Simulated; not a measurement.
# Au2GeSiCe, PBE: a self-consistent calculation at fixed positions

Program: an electronic-structure code (development build), plane waves with its own PAW datasets. The cell is a crystal's, with a point defect. It was generated, and needn't be a real material.

## Input

Lengths are in Å, energies in eV and positions fractional. Keys for the starting density, mixing and convergence are left out.

```yaml
crystal:
  lattice:
    - [-0.135629, 4.398636, -0.057082]
    - [4.25646, -0.135629, 0.003281]
    - [2.05652, 2.199275, -5.27395]
  atoms:
    - { symbol: Au, position: [0.741405, 0.236645, 0.519259] }
    - { symbol: Au, position: [0.246092, 0.757048, 0.502701] }
    - { symbol: Ge, position: [0.404756, 0.392281, 0.222955] }
    - { symbol: Si, position: [0.619303, 0.610836, 0.772598] }
    - { symbol: Ce, position: [0.001334, 0.978156, 0.996999] }
kpoints:
  mp_grid: { grid: [5, 5, 4], shift: [0.0, 0.5, 0.0] }
magnetization:
  spin_polarized: false
scf:
  occupations: { method: fermi_dirac }
  lower_state_search: "off"
hamiltonian:
  pseudopotentials: { kind: paw }
  xc: pbe
basis:
  ecutwfc: 420
```

## Result

- Free energy: -37807.7434 eV per cell, -7561.5487 eV per atom (its zero depends on the PAW datasets)
- Energy extrapolated to zero smearing: -37807.6257 eV per cell
- Valence electrons: 68
- k-points at the start of the run: 51
- Spin: not polarised

Electrons near each atom are the smooth valence density's integral over a sphere (radii in Å: Au 1.40, Ge 1.40, Si 1.40, Ce 1.40). The spheres may overlap, only waves up to 11 Å⁻¹ are summed, and the values aren't ionic charges.

| Atom | Electrons |
|---|---|
| Au 1 | 18.02 |
| Au 2 | 18.03 |
| Ge 3 | 13.21 |
| Si 4 | 3.57 |
| Ce 5 | 9.29 |

Long-wave Fourier components of the smooth valence density, as its integral over the cell times exp(-iG·r), in electrons:

| h k l | d, Å | Re | Im |
|---|---|---|---|
| 0 0 1 | 5.246 | -21.0 | -6.96 |
| 1 0 1 | 4.088 | -3.58 | 6.92 |
| 1 0 0 | 4.014 | -4.33 | -5.01 |
| 0 1 0 | 3.940 | -1.74 | -4.74 |
| 0 1 1 | 3.939 | -3.53 | 7.11 |
| 1 -1 0 | 3.154 | -8.39 | -2.05 |
| 1 1 1 | 2.963 | -8.36 | -0.34 |
| 1 0 2 | 2.771 | 11.7 | 6.67 |
| 1 -1 1 | 2.726 | 26.0 | -9.87 |
| 1 0 -1 | 2.702 | 9.28 | -7.58 |
| 0 1 -1 | 2.701 | 5.99 | -7.08 |
| 0 1 2 | 2.700 | 7.96 | 7.85 |
| 1 -1 -1 | 2.681 | 26.8 | 9.31 |
| 0 0 2 | 2.623 | 14.6 | -5.47 |

This state isn't known to be the ground state.
